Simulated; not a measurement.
# SnLiGd, r2SCAN: a self-consistent calculation at fixed positions

Program: an electronic-structure code (development build), plane waves with its own PAW datasets. The cell is a known structure type with other elements put in, then strained and with its atoms displaced. It was generated, and needn't be a real material.

## Input

Lengths are in Å, energies in eV and positions fractional. Keys for the starting density, mixing and convergence are left out.

```yaml
crystal:
  lattice:
    - [-4.5e-05, 3.403653, 3.423999]
    - [3.414842, -0.014624, 3.438578]
    - [3.394426, 3.397815, 0.005793]
  atoms:
    - { symbol: Sn, position: [0.99231, 0.000352, 0.008767] }
    - { symbol: Li, position: [0.281595, 0.270817, 0.226561] }
    - { symbol: Gd, position: [0.484491, 0.520604, 0.504584] }
kpoints:
  mp_grid: { grid: [5, 5, 5], shift: [0.5, 0.0, 0.0] }
magnetization:
  spin_polarized: false
scf:
  occupations: { method: gaussian, width: 0.0618 }
  lower_state_search: standard
hamiltonian:
  pseudopotentials: { kind: paw }
  xc: r2scan
basis:
  ecutwfc: 500
```

## Result

- Free energy: -15583.4407 eV per cell, -5194.4802 eV per atom (its zero depends on the PAW datasets)
- Energy extrapolated to zero smearing: -15583.4370 eV per cell
- Valence electrons: 35
- k-points at the start of the run: 63
- Spin: not polarised

Electrons near each atom are the smooth valence density's integral over a sphere (radii in Å: Sn 1.40, Li 1.40, Gd 1.40). The spheres may overlap, only waves up to 11 Å⁻¹ are summed, and the values aren't ionic charges.

| Atom | Electrons |
|---|---|
| Sn 1 | 12.32 |
| Li 2 | 2.82 |
| Gd 3 | 15.76 |

Long-wave Fourier components of the smooth valence density, as its integral over the cell times exp(-iG·r), in electrons:

| h k l | d, Å | Re | Im |
|---|---|---|---|
| 0 1 0 | 3.961 | -2.82 | -0.48 |
| 1 0 0 | 3.938 | -3.03 | -2.83 |
| 1 1 1 | 3.938 | -2.23 | 2.77 |
| 0 0 1 | 3.929 | -2.33 | -2.28 |
| 1 1 0 | 3.428 | 18.8 | 0.69 |
| 1 0 1 | 3.408 | 18.6 | 0.83 |
| 0 1 1 | 3.405 | 18.5 | -2.37 |
| 1 2 1 | 2.423 | 16.5 | -2.20 |
| 0 1 -1 | 2.420 | 16.6 | -0.96 |
| 1 -1 0 | 2.416 | 16.4 | 2.15 |
| 2 1 1 | 2.414 | 16.6 | -0.03 |
| 1 0 -1 | 2.409 | 16.5 | 1.20 |
| 1 1 2 | 2.401 | 16.6 | -1.23 |
| 1 2 0 | 2.071 | -0.95 | 2.70 |

This state isn't known to be the ground state.
